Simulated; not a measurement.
# O4Hf2, PBE: a self-consistent calculation at fixed positions

Program: an electronic-structure code (development build), plane waves with its own PAW datasets. The cell is a known structure type with other elements put in, at an estimated volume. It was generated, and needn't be a real material.

## Input

Lengths are in Å, energies in eV and positions fractional. Keys for the starting density, mixing and convergence are left out.

```yaml
crystal:
  lattice:
    - [3.186801, 0.0, 0.0]
    - [0.0, 3.186801, 0.0]
    - [0.0, 0.0, 6.501853]
  atoms:
    - { symbol: O, position: [0.0, 0.0, 0.0] }
    - { symbol: O, position: [0.5, 0.5, 0.0] }
    - { symbol: O, position: [0.5, 0.0, 0.63] }
    - { symbol: O, position: [0.0, 0.5, 0.37] }
    - { symbol: Hf, position: [0.5, 0.0, 0.27] }
    - { symbol: Hf, position: [0.0, 0.5, 0.73] }
kpoints:
  mp_grid: { grid: [6, 6, 3], shift: [0.0, 0.0, 0.0] }
magnetization:
  spin_polarized: false
scf:
  occupations: { method: fermi_dirac, width: 0.0251 }
  lower_state_search: "off"
hamiltonian:
  pseudopotentials: { kind: paw }
  xc: pbe
basis:
  ecutwfc: 420
```

## Result

- Free energy: -33717.7526 eV per cell, -5619.6254 eV per atom (its zero depends on the PAW datasets)
- Energy extrapolated to zero smearing: -33717.7488 eV per cell
- Valence electrons: 76
- k-points at the start of the run: 20
- Spin: not polarised

Electrons near each atom are the smooth valence density's integral over a sphere (radii in Å: O 0.95, Hf 1.40). The spheres may overlap, only waves up to 11 Å⁻¹ are summed, and the values aren't ionic charges.

| Atom | Electrons |
|---|---|
| O 1 | 5.59 |
| O 2 | 5.59 |
| O 3 | 5.70 |
| O 4 | 5.70 |
| Hf 5 | 23.86 |
| Hf 6 | 23.86 |

Long-wave Fourier components of the smooth valence density, as its integral over the cell times exp(-iG·r), in electrons:

| h k l | d, Å | Re | Im |
|---|---|---|---|
| 0 0 1 | 6.502 | -2.11 | 0.00 |
| 0 0 2 | 3.251 | -26.4 | 0.00 |
| 0 1 1 | 2.862 | 0.00 | -27.0 |
| 0 1 -1 | 2.862 | 0.00 | 27.0 |
| 1 0 1 | 2.862 | 0.00 | 27.0 |
| 1 0 -1 | 2.862 | 0.00 | -27.0 |
| 0 1 2 | 2.276 | 0.00 | -0.11 |
| 0 1 -2 | 2.276 | 0.00 | 0.11 |
| 1 0 2 | 2.276 | 0.00 | 0.11 |
| 1 0 -2 | 2.276 | 0.00 | -0.11 |
| 1 1 0 | 2.253 | -27.7 | 0.00 |
| 1 -1 0 | 2.253 | -27.7 | 0.00 |
| 0 0 3 | 2.167 | 21.7 | 0.00 |
| 1 1 1 | 2.129 | 14.3 | 0.00 |

This state isn't known to be the ground state.
